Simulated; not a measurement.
# Cs4Zr4Cu3Se12, LDA: a self-consistent calculation at fixed positions

Program: an electronic-structure code (development build), plane waves with its own PAW datasets. The cell is a crystal's, with a point defect. It was generated, and needn't be a real material.

## Input

Lengths are in Å, energies in eV and positions fractional. Keys for the starting density, mixing and convergence are left out.

```yaml
crystal:
  lattice:
    - [7.837316, 0.021864, -0.036144]
    - [1.937145, -8.029204, -0.0485]
    - [3.965956, -0.039965, -10.212706]
  atoms:
    - { symbol: Cs, position: [0.497964, 0.518079, 0.745982], spin: 0.0 }
    - { symbol: Cs, position: [0.001514, 0.502744, 0.754027], spin: 0.0 }
    - { symbol: Cs, position: [0.003364, 0.48512, 0.245232], spin: 0.0 }
    - { symbol: Cs, position: [0.504414, 0.494355, 0.243315], spin: 0.0 }
    - { symbol: Zr, position: [0.004428, 0.994479, 0.003124], spin: 0.0 }
    - { symbol: Zr, position: [0.49528, 0.011932, 0.002686], spin: 0.0 }
    - { symbol: Zr, position: [0.251447, 0.008335, 0.495913], spin: 0.0 }
    - { symbol: Zr, position: [0.758352, 0.991687, 0.498875], spin: 0.0 }
    - { symbol: Cu, position: [0.35243, 0.071892, 0.750077], spin: 1.0 }
    - { symbol: Cu, position: [0.147404, 0.941036, 0.242833], spin: 1.0 }
    - { symbol: Cu, position: [0.642972, 0.928848, 0.247655], spin: 1.0 }
    - { symbol: Se, position: [0.218497, 0.235318, 0.955427], spin: 0.0 }
    - { symbol: Se, position: [0.722257, 0.227253, 0.953361], spin: 0.0 }
    - { symbol: Se, position: [0.081466, 0.76989, 0.45576], spin: 0.0 }
    - { symbol: Se, position: [0.576712, 0.774888, 0.451005], spin: 0.0 }
    - { symbol: Se, position: [0.289344, 0.764285, 0.048094], spin: 0.0 }
    - { symbol: Se, position: [0.792806, 0.771636, 0.044385], spin: 0.0 }
    - { symbol: Se, position: [0.425086, 0.220233, 0.551031], spin: 0.0 }
    - { symbol: Se, position: [0.912812, 0.226462, 0.548375], spin: 0.0 }
    - { symbol: Se, position: [0.144933, 0.883046, 0.75178], spin: 0.0 }
    - { symbol: Se, position: [0.651905, 0.876648, 0.75368], spin: 0.0 }
    - { symbol: Se, position: [0.344761, 0.110845, 0.252147], spin: 0.0 }
    - { symbol: Se, position: [0.834742, 0.114413, 0.256055], spin: 0.0 }
kpoints:
  mp_grid: { grid: [3, 3, 2], shift: [0.5, 0.5, 0.5] }
magnetization:
  spin_polarized: true
scf:
  occupations: { method: gaussian, width: 0.199 }
hamiltonian:
  pseudopotentials: { kind: paw }
  xc: lda
basis:
  ecutwfc: 420
```

## Result

- Free energy: -122621.8506 eV per cell, -5331.3848 eV per atom (its zero depends on the PAW datasets)
- Energy extrapolated to zero smearing: -122621.8035 eV per cell
- Valence electrons: 333
- k-points at the start of the run: 9
- Spin: collinear, with every site's spin moment under 0.01 μB

Electrons near each atom are the smooth valence density's integral over a sphere (radii in Å: Cs 1.40, Zr 1.40, Cu 1.40, Se 1.40). The spheres may overlap, only waves up to 11 Å⁻¹ are summed, and the values aren't ionic charges.

| Atom | Electrons |
|---|---|
| Cs 1 | 6.69 |
| Cs 2 | 6.69 |
| Cs 3 | 6.69 |
| Cs 4 | 6.68 |
| Zr 5 | 9.91 |
| Zr 6 | 9.92 |
| Zr 7 | 9.94 |
| Zr 8 | 9.94 |
| Cu 9 | 18.63 |
| Cu 10 | 18.65 |
| Cu 11 | 18.70 |
| Se 12 | 15.10 |
| Se 13 | 15.02 |
| Se 14 | 15.07 |
| Se 15 | 15.11 |
| Se 16 | 15.06 |
| Se 17 | 15.08 |
| Se 18 | 15.13 |
| Se 19 | 15.01 |
| Se 20 | 15.04 |
| Se 21 | 15.04 |
| Se 22 | 15.24 |
| Se 23 | 15.18 |

Long-wave Fourier components of the smooth valence density, as its integral over the cell times exp(-iG·r), in electrons:

| h k l | d, Å | Re | Im |
|---|---|---|---|
| 0 0 1 | 10.194 | 1.67 | -18.7 |
| 0 1 0 | 8.034 | 123 | 7.27 |
| 1 0 1 | 7.157 | 14.6 | -10.7 |
| 1 0 0 | 7.125 | -11.1 | -13.8 |
| 0 1 1 | 6.341 | 13.1 | -17.2 |
| 0 1 -1 | 6.280 | -16.7 | 18.2 |
| 1 1 1 | 6.049 | 6.11 | -13.6 |
| 1 1 0 | 6.004 | -16.5 | -7.82 |
| 0 0 2 | 5.097 | -2.36 | -1.63 |
| 1 0 2 | 5.090 | 9.97 | 13.5 |
| 1 0 -1 | 5.056 | -11.9 | 7.01 |
| 1 -1 0 | 4.843 | -3.50 | -16.0 |
| 1 -1 1 | 4.839 | 18.0 | -2.67 |
| 1 1 2 | 4.654 | 16.3 | 9.17 |

This state isn't known to be the ground state.
